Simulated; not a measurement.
# O2S2La2Cu2, PBEsol +U: a self-consistent calculation at fixed positions

Program: an electronic-structure code (development build), plane waves with its own PAW datasets. The cell is strained, with displaced atoms. It was generated, and needn't be a real material.

## Input

Lengths are in Å, energies in eV and positions fractional. Keys for the starting density, mixing and convergence are left out.

```yaml
crystal:
  lattice:
    - [3.870375, -0.003254, -0.068761]
    - [-0.003254, 3.862169, -0.069657]
    - [-0.146554, -0.148463, 8.47115]
  atoms:
    - { symbol: O, position: [0.303419, 0.751613, 0.014532] }
    - { symbol: O, position: [0.700493, 0.209182, 0.991045] }
    - { symbol: S, position: [0.222628, 0.222655, 0.63983] }
    - { symbol: S, position: [0.788725, 0.785859, 0.319445] }
    - { symbol: La, position: [0.243344, 0.288534, 0.14858] }
    - { symbol: La, position: [0.797569, 0.746977, 0.862276] }
    - { symbol: Cu, position: [0.270289, 0.67831, 0.510074] }
    - { symbol: Cu, position: [0.755711, 0.302855, 0.47471] }
kpoints:
  mp_grid: { grid: [5, 5, 2], shift: [0.5, 0.5, 0.0] }
magnetization:
  spin_polarized: true
scf:
  occupations: { method: fermi_dirac }
hamiltonian:
  pseudopotentials: { kind: paw }
  xc: pbesol
  hubbard:
    projectors: all-electron-ortho-atomic
    sites: [{ species: Cu, l: d, u_eff: 6.7 }, { species: O, l: p, u_eff: 0.0 }]
    v: [{ species: [Cu, O], l: [d, p], v: 1.4, r_cut: 4.92 }]
basis:
  ecutwfc: 420
```

## Result

- Free energy: -28400.6150 eV per cell, -3550.0769 eV per atom (its zero depends on the PAW datasets)
- Energy extrapolated to zero smearing: -28400.6150 eV per cell
- Valence electrons: 84
- k-points at the start of the run: 26
- Spin: collinear, with every site's spin moment under 0.01 μB

Electrons near each atom are the smooth valence density's integral over a sphere (radii in Å: O 0.95, S 1.32, La 1.40, Cu 1.40). The spheres may overlap, only waves up to 11 Å⁻¹ are summed, and the values aren't ionic charges.

| Atom | Electrons |
|---|---|
| O 1 | 5.78 |
| O 2 | 5.78 |
| S 3 | 5.56 |
| S 4 | 5.46 |
| La 5 | 8.43 |
| La 6 | 8.47 |
| Cu 7 | 18.97 |
| Cu 8 | 18.92 |

Long-wave Fourier components of the smooth valence density, as the integral over the cell of the density times exp(-iG·r), in electrons:

| h k l | d, Å | Re | Im |
|---|---|---|---|
| 0 0 1 | 8.463 | -18.7 | -3.11 |
| 0 0 2 | 4.232 | 36.2 | 1.99 |
| 1 0 0 | 3.869 | -1.24 | -0.14 |
| 0 1 0 | 3.860 | -10.9 | -0.43 |
| 1 0 -1 | 3.566 | -1.60 | 0.41 |
| 0 1 -1 | 3.560 | 16.6 | 0.68 |
| 1 0 1 | 3.473 | -0.93 | 1.46 |
| 0 1 1 | 3.466 | 6.74 | 2.86 |
| 1 0 -2 | 2.906 | 14.3 | -2.47 |
| 0 1 -2 | 2.904 | -5.26 | -0.85 |
| 0 0 3 | 2.821 | -20.3 | -1.82 |
| 1 0 2 | 2.807 | -22.9 | 0.52 |
| 0 1 2 | 2.803 | -13.3 | -0.33 |
| 1 -1 0 | 2.736 | -22.4 | 4.54 |

This state isn't known to be the ground state.
